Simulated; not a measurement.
# Al2H6La4N4, a composed functional: a self-consistent calculation at fixed positions

Program: an electronic-structure code (development build), plane waves with its own PAW datasets. The cell is a stack of two films. It was generated, and needn't be a real material.

## Input

Lengths are in Å, energies in eV and positions fractional. Keys for the starting density, mixing and convergence are left out.

```yaml
crystal:
  lattice:
    - [4.239324, 0.061528, -0.050286]
    - [-2.049915, -3.485567, 0.03041]
    - [-0.173382, -0.027286, 14.971628]
  atoms:
    - { symbol: Al, position: [0.778771, 0.115719, 0.129104] }
    - { symbol: Al, position: [0.164848, 0.805234, 0.284008] }
    - { symbol: H, position: [0.614835, 0.770809, 0.085176] }
    - { symbol: H, position: [0.497763, 0.066878, 0.207263] }
    - { symbol: H, position: [0.61543, 0.206564, 0.024949] }
    - { symbol: H, position: [0.028964, 0.521988, 0.174654] }
    - { symbol: H, position: [0.107438, 0.149782, 0.061916] }
    - { symbol: H, position: [0.896532, 0.00347, 0.25407] }
    - { symbol: La, position: [0.475991, 0.491392, 0.345211] }
    - { symbol: La, position: [0.814971, 0.135322, 0.516174] }
    - { symbol: La, position: [0.133238, 0.819294, 0.698909] }
    - { symbol: La, position: [0.526063, 0.529569, 0.845021] }
    - { symbol: "N", position: [0.194047, 0.880264, 0.440038] }
    - { symbol: "N", position: [0.488889, 0.524734, 0.595772] }
    - { symbol: "N", position: [0.814433, 0.14832, 0.775905] }
    - { symbol: "N", position: [0.125676, 0.814957, 0.946205] }
kpoints:
  mp_grid: { grid: [5, 5, 2], shift: [0.0, 0.0, 0.5] }
magnetization:
  spin_polarized: false
scf:
  occupations: { method: fermi_dirac }
  lower_state_search: "off"
hamiltonian:
  pseudopotentials: { kind: paw }
  xc: { exchange: slater, correlation: pbe }
basis:
  ecutwfc: 420
```

## Result

- Free energy: -26601.8817 eV per cell, -1662.6176 eV per atom (its zero depends on the PAW datasets)
- Energy extrapolated to zero smearing: -26601.7842 eV per cell
- Valence electrons: 76
- k-points at the start of the run: 25
- Spin: not polarised

Electrons near each atom are the smooth valence density's integral over a sphere (radii in Å: Al 1.40, H 0.66, La 1.40, N 1.02). The spheres may overlap, only waves up to 11 Å⁻¹ are summed, and the values aren't ionic charges.

| Atom | Electrons |
|---|---|
| Al 1 | 2.85 |
| Al 2 | 2.81 |
| H 3 | 0.68 |
| H 4 | 0.69 |
| H 5 | 0.47 |
| H 6 | 0.66 |
| H 7 | 0.52 |
| H 8 | 0.64 |
| La 9 | 8.59 |
| La 10 | 8.29 |
| La 11 | 8.25 |
| La 12 | 8.26 |
| N 13 | 4.59 |
| N 14 | 4.55 |
| N 15 | 4.68 |
| N 16 | 4.26 |

Long-wave Fourier components of the smooth valence density, as its integral over the cell times exp(-iG·r), in electrons:

| h k l | d, Å | Re | Im |
|---|---|---|---|
| 0 0 1 | 14.969 | -12.2 | 9.89 |
| 0 0 2 | 7.484 | -3.09 | 8.67 |
| 0 0 3 | 4.989 | -2.10 | -2.14 |
| 0 0 4 | 3.742 | 0.59 | -3.16 |
| 1 0 0 | 3.623 | -2.39 | -1.05 |
| 1 -1 0 | 3.604 | 3.67 | -1.47 |
| 1 0 -1 | 3.536 | 3.04 | -2.10 |
| 1 -1 -1 | 3.521 | -1.56 | -2.00 |
| 1 0 1 | 3.506 | -0.40 | 2.46 |
| 1 -1 1 | 3.487 | -0.12 | -3.06 |
| 0 1 0 | 3.455 | 0.51 | 4.49 |
| 0 1 1 | 3.369 | -2.76 | 2.08 |
| 0 1 -1 | 3.365 | 1.30 | 1.31 |
| 1 0 -2 | 3.284 | -0.56 | 3.75 |

This state isn't known to be the ground state.
